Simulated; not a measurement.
# W2Cu2O8, PBE +U: a self-consistent calculation at fixed positions

Program: an electronic-structure code (development build), plane waves with its own PAW datasets. The cell matches entry 4000809 of the Crystallography Open Database, at 0.990 times its volume per atom.

## Input

Lengths are in Å, energies in eV and positions fractional. Keys for the starting density, mixing and convergence are left out.

```yaml
crystal:
  lattice:
    - [4.69157542, 0.0, 0.0]
    - [0.72838004, 5.77386646, 0.0]
    - [-0.20974571, -0.12506217, 4.86083287]
  atoms:
    - { symbol: W, position: [0.02117, 0.17347, 0.25421], spin: 1.0 }
    - { symbol: W, position: [0.97883, 0.82653, 0.74579], spin: -1.0 }
    - { symbol: Cu, position: [0.4953, 0.6601, 0.2453], spin: 1.0 }
    - { symbol: Cu, position: [0.5047, 0.3399, 0.7547], spin: -1.0 }
    - { symbol: O, position: [0.249, 0.3519, 0.4239], spin: 0.0 }
    - { symbol: O, position: [0.751, 0.6481, 0.5761], spin: 0.0 }
    - { symbol: O, position: [0.2162, 0.8811, 0.4276], spin: 0.0 }
    - { symbol: O, position: [0.7838, 0.1189, 0.5724], spin: 0.0 }
    - { symbol: O, position: [0.7362, 0.3801, 0.097], spin: 0.0 }
    - { symbol: O, position: [0.2638, 0.6199, 0.903], spin: 0.0 }
    - { symbol: O, position: [0.779, 0.9073, 0.0502], spin: 0.0 }
    - { symbol: O, position: [0.221, 0.0927, 0.9498], spin: 0.0 }
kpoints:
  mp_grid: { grid: [4, 3, 4], shift: [0.5, 0.5, 0.0] }
magnetization:
  spin_polarized: true
scf:
  occupations: { method: gaussian, width: 0.1577 }
hamiltonian:
  pseudopotentials: { kind: paw }
  xc: pbe
  hubbard:
    projectors: all-electron-ortho-atomic
    sites:
      - { species: Cu, l: d, u_eff: 6.48 }
      - { species: W, l: d, u_eff: 1.61 }
      - { species: O, l: p, u_eff: 1.12 }
basis:
  ecutwfc: 420
```

## Result

- Free energy: -38548.8382 eV per cell, -3212.4032 eV per atom (its zero depends on the PAW datasets)
- Energy extrapolated to zero smearing: -38548.8382 eV per cell
- Valence electrons: 114
- k-points at the start of the run: 24
- Spin: collinear
- Total spin moment of the cell: about 0.0 μB

Electrons near each atom are the smooth valence density's integral over a sphere (radii in Å: W 1.40, Cu 1.40, O 0.95). The spheres may overlap, only waves up to 11 Å⁻¹ are summed, and the values aren't ionic charges. The spin moments are the program's own, from other spheres that don't overlap.

| Atom | Electrons | Spin moment, μB |
|---|---|---|
| W 1 | 13.72 | 0.00 |
| W 2 | 13.72 | 0.00 |
| Cu 3 | 18.82 | 0.73 |
| Cu 4 | 18.82 | -0.73 |
| O 5 | 5.83 | -0.04 |
| O 6 | 5.83 | 0.04 |
| O 7 | 5.82 | 0.04 |
| O 8 | 5.82 | -0.04 |
| O 9 | 5.81 | -0.01 |
| O 10 | 5.81 | 0.01 |
| O 11 | 5.81 | 0.00 |
| O 12 | 5.81 | 0.00 |

Long-wave Fourier components of the smooth valence density, as its integral over the cell times exp(-iG·r), in electrons:

| h k l | d, Å | Re | Im |
|---|---|---|---|
| 0 1 0 | 5.772 | -5.44 | 0.00 |
| 0 0 1 | 4.861 | 0.30 | 0.00 |
| 1 0 0 | 4.651 | -9.89 | 0.00 |
| 1 1 0 | 3.863 | 27.4 | 0.00 |
| 0 1 -1 | 3.766 | -8.10 | 0.00 |
| 0 1 1 | 3.672 | 8.12 | 0.00 |
| 1 0 -1 | 3.429 | 1.02 | 0.00 |
| 1 -1 0 | 3.420 | 28.1 | 0.00 |
| 1 0 1 | 3.296 | -5.29 | 0.00 |
| 1 1 -1 | 3.101 | 40.9 | 0.00 |
| 1 1 1 | 2.953 | -35.1 | 0.00 |
| 0 2 0 | 2.886 | -17.7 | 0.00 |
| 1 -1 -1 | 2.816 | -32.6 | 0.00 |
| 1 -1 1 | 2.779 | 31.1 | 0.00 |

This state isn't known to be the ground state.
